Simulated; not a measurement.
# BaS, a composed functional: a self-consistent calculation at fixed positions

Program: an electronic-structure code (development build), plane waves with its own PAW datasets. The cell is a known structure type with other elements put in, then strained and with its atoms displaced. It was generated, and needn't be a real material.

## Input

Lengths are in Å, energies in eV and positions fractional. Keys for the starting density, mixing and convergence are left out.

```yaml
crystal:
  lattice:
    - [-0.004652, 3.273629, 3.232182]
    - [3.306733, -0.010089, 3.237619]
    - [3.292293, 3.264625, 0.004351]
  atoms:
    - { symbol: Ba, position: [0.018509, 0.969329, 0.002385] }
    - { symbol: S, position: [0.513685, 0.512214, 0.489685] }
kpoints:
  mp_grid: { grid: [3, 3, 3], shift: [0, 0, 0] }
magnetization:
  spin_polarized: false
scf:
  occupations: { method: fermi_dirac, width: 0.0405 }
hamiltonian:
  pseudopotentials: { kind: paw }
  xc:
    exchange: pbe
    correlation: pbe
    exx: { coeff: 0.471, omega: 0.236 }
basis:
  ecutwfc: 420
```

## Result

The hybrid ran on the mesh above. Its free energy and density were then corrected to a 5×5×5 mesh, by adding the change that a PBE run showed between the two meshes.

- Free energy: -6866.3852 eV per cell, -3433.1926 eV per atom (its zero depends on the PAW datasets)
- Valence electrons: 16
- k-points at the start of the run: 14
- Spin: not polarised

Electrons near each atom are the smooth valence density's integral over a sphere (radii in Å: Ba 1.40, S 1.32). The spheres may overlap, only waves up to 11 Å⁻¹ are summed, and the values aren't ionic charges.

| Atom | Electrons |
|---|---|
| Ba 1 | 7.31 |
| S 2 | 5.33 |

Long-wave Fourier components of the smooth valence density, as its integral over the cell times exp(-iG·r), in electrons:

| h k l | d, Å | Re | Im |
|---|---|---|---|
| 0 1 0 | 3.786 | 0.97 | 1.23 |
| 1 0 0 | 3.778 | 1.03 | -0.24 |
| 1 1 1 | 3.771 | 1.06 | 0.67 |
| 0 0 1 | 3.764 | 1.05 | -0.32 |
| 0 1 1 | 3.302 | 7.18 | 0.66 |
| 1 0 1 | 3.274 | 7.10 | -0.58 |
| 1 1 0 | 3.233 | 6.93 | -0.22 |
| 1 -1 0 | 2.332 | 3.15 | -0.57 |
| 1 1 2 | 2.318 | 3.16 | 0.04 |
| 1 2 1 | 2.313 | 3.06 | 0.21 |
| 1 0 -1 | 2.307 | 3.08 | -0.38 |
| 0 1 -1 | 2.301 | 3.03 | 0.17 |
| 2 1 1 | 2.300 | 3.05 | -0.34 |
| 0 2 1 | 1.990 | 0.23 | 0.41 |

This state isn't known to be the ground state.
